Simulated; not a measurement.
# TbRh3B, PBE: a self-consistent calculation at fixed positions

Program: an electronic-structure code (development build), plane waves with its own PAW datasets. The cell is a known structure type with other elements put in, at an estimated volume. It was generated, and needn't be a real material.

## Input

Lengths are in Å, energies in eV and positions fractional. Keys for the starting density, mixing and convergence are left out.

```yaml
crystal:
  lattice:
    - [4.166325, 0.0, 0.0]
    - [0.0, 4.166325, 0.0]
    - [0.0, 0.0, 4.166325]
  atoms:
    - { symbol: Tb, position: [0.0, 0.0, 0.0] }
    - { symbol: Rh, position: [0.0, 0.5, 0.5] }
    - { symbol: Rh, position: [0.5, 0.0, 0.5] }
    - { symbol: Rh, position: [0.5, 0.5, 0.0] }
    - { symbol: B, position: [0.5, 0.5, 0.5] }
kpoints:
  mp_grid: { grid: [4, 4, 4], shift: [0.5, 0.5, 0.5] }
magnetization:
  spin_polarized: false
scf:
  occupations: { method: fermi_dirac, width: 0.0213 }
  lower_state_search: "off"
hamiltonian:
  pseudopotentials: { kind: paw }
  xc: pbe
basis:
  ecutwfc: 420
```

## Result

- Free energy: -29305.8875 eV per cell, -5861.1775 eV per atom (its zero depends on the PAW datasets)
- Energy extrapolated to zero smearing: -29305.8528 eV per cell
- Valence electrons: 73
- k-points at the start of the run: 4
- Spin: not polarised

Electrons near each atom are the smooth valence density's integral over a sphere (radii in Å: Tb 1.40, Rh 1.40, B 1.15). The spheres may overlap, only waves up to 11 Å⁻¹ are summed, and the values aren't ionic charges.

| Atom | Electrons |
|---|---|
| Tb 1 | 17.01 |
| Rh 2 | 16.49 |
| Rh 3 | 16.49 |
| Rh 4 | 16.49 |
| B 5 | 3.49 |

Long-wave Fourier components of the smooth valence density, as its integral over the cell times exp(-iG·r), in electrons:

| h k l | d, Å | Re | Im |
|---|---|---|---|
| 0 0 1 | 4.166 | -0.91 | 0.00 |
| 0 1 0 | 4.166 | -0.91 | 0.00 |
| 1 0 0 | 4.166 | -0.91 | 0.00 |
| 0 1 1 | 2.946 | 2.20 | 0.00 |
| 0 1 -1 | 2.946 | 2.20 | 0.00 |
| 1 0 1 | 2.946 | 2.20 | 0.00 |
| 1 0 -1 | 2.946 | 2.20 | 0.00 |
| 1 1 0 | 2.946 | 2.20 | 0.00 |
| 1 -1 0 | 2.946 | 2.20 | 0.00 |
| 1 1 1 | 2.405 | 34.3 | 0.00 |
| 1 1 -1 | 2.405 | 34.3 | 0.00 |
| 1 -1 1 | 2.405 | 34.3 | 0.00 |
| 1 -1 -1 | 2.405 | 34.3 | 0.00 |
| 0 0 2 | 2.083 | 29.9 | 0.00 |

A later search on this cell and these settings reached a state 19 meV per atom lower, so the state above isn't the ground state.
